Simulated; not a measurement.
# U2O4, r2SCAN: a self-consistent calculation at fixed positions

Program: an electronic-structure code (development build), plane waves with its own PAW datasets. The cell is a known structure type with other elements put in, at an estimated volume. It was generated, and needn't be a real material.

## Input

Lengths are in Å, energies in eV and positions fractional. Keys for the starting density, mixing and convergence are left out.

```yaml
crystal:
  lattice:
    - [2.78450815, 2.78450815, 0.0]
    - [-2.78450815, 2.78450815, 0.0]
    - [0.0, 0.0, 5.5690163]
  atoms:
    - { symbol: U, position: [0.0, 0.0, 0.0], spin: 2.0 }
    - { symbol: U, position: [0.5, 0.5, 0.5], spin: 2.0 }
    - { symbol: O, position: [0.5, 0.0, 0.25] }
    - { symbol: O, position: [0.0, 0.5, 0.75] }
    - { symbol: O, position: [0.5, 0.0, 0.75] }
    - { symbol: O, position: [0.0, 0.5, 0.25] }
kpoints:
  mp_grid: { grid: [5, 5, 3], shift: [0.0, 0.0, 0.5] }
magnetization:
  spin_polarized: true
scf:
  occupations: { method: fermi_dirac, width: 0.0125 }
hamiltonian:
  pseudopotentials: { kind: paw }
  xc: r2scan
basis:
  ecutwfc: 500
```

## Result

- Free energy: -30483.9372 eV per cell, -5080.6562 eV per atom (its zero depends on the PAW datasets)
- Energy extrapolated to zero smearing: -30483.9372 eV per cell
- Valence electrons: 52
- k-points at the start of the run: 38 (the crystal's symmetry wasn't imposed)
- Spin: collinear
- Total spin moment of the cell: about 4.0 μB

Electrons near each atom are the smooth valence density's integral over a sphere (radii in Å: U 1.40, O 0.95). The spheres may overlap, only waves up to 11 Å⁻¹ are summed, and the values aren't ionic charges. The spin moments are the program's own, from other spheres that don't overlap.

| Atom | Electrons | Spin moment, μB |
|---|---|---|
| U 1 | 10.80 | 1.77 |
| U 2 | 10.80 | 1.77 |
| O 3 | 5.73 | -0.03 |
| O 4 | 5.73 | -0.03 |
| O 5 | 5.73 | -0.03 |
| O 6 | 5.73 | -0.03 |

Long-wave Fourier components of the smooth valence density, as the integral over the cell of the density times exp(-iG·r), in electrons:

| h k l | d, Å | Re | Im |
|---|---|---|---|
| 0 1 1 | 3.215 | 12.3 | 0.00 |
| 0 1 -1 | 3.215 | 12.3 | 0.00 |
| 1 0 1 | 3.215 | 12.3 | 0.00 |
| 1 0 -1 | 3.215 | 12.3 | 0.00 |
| 0 0 2 | 2.784 | -7.74 | 0.00 |
| 1 1 0 | 2.784 | -7.67 | 0.00 |
| 1 -1 0 | 2.784 | -7.67 | 0.00 |
| 1 1 1 | 2.490 | 0.06 | 0.00 |
| 1 1 -1 | 2.490 | -0.06 | 0.00 |
| 1 -1 1 | 2.490 | 0.06 | 0.00 |
| 1 -1 -1 | 2.490 | -0.06 | 0.00 |
| 1 0 2 | 2.273 | 0.06 | 0.00 |
| 1 0 -2 | 2.273 | -0.06 | 0.00 |
| 0 2 0 | 1.969 | 15.8 | 0.00 |

This state isn't known to be the ground state. An open f shell has many self-consistent states, and a run often ends in a higher one.
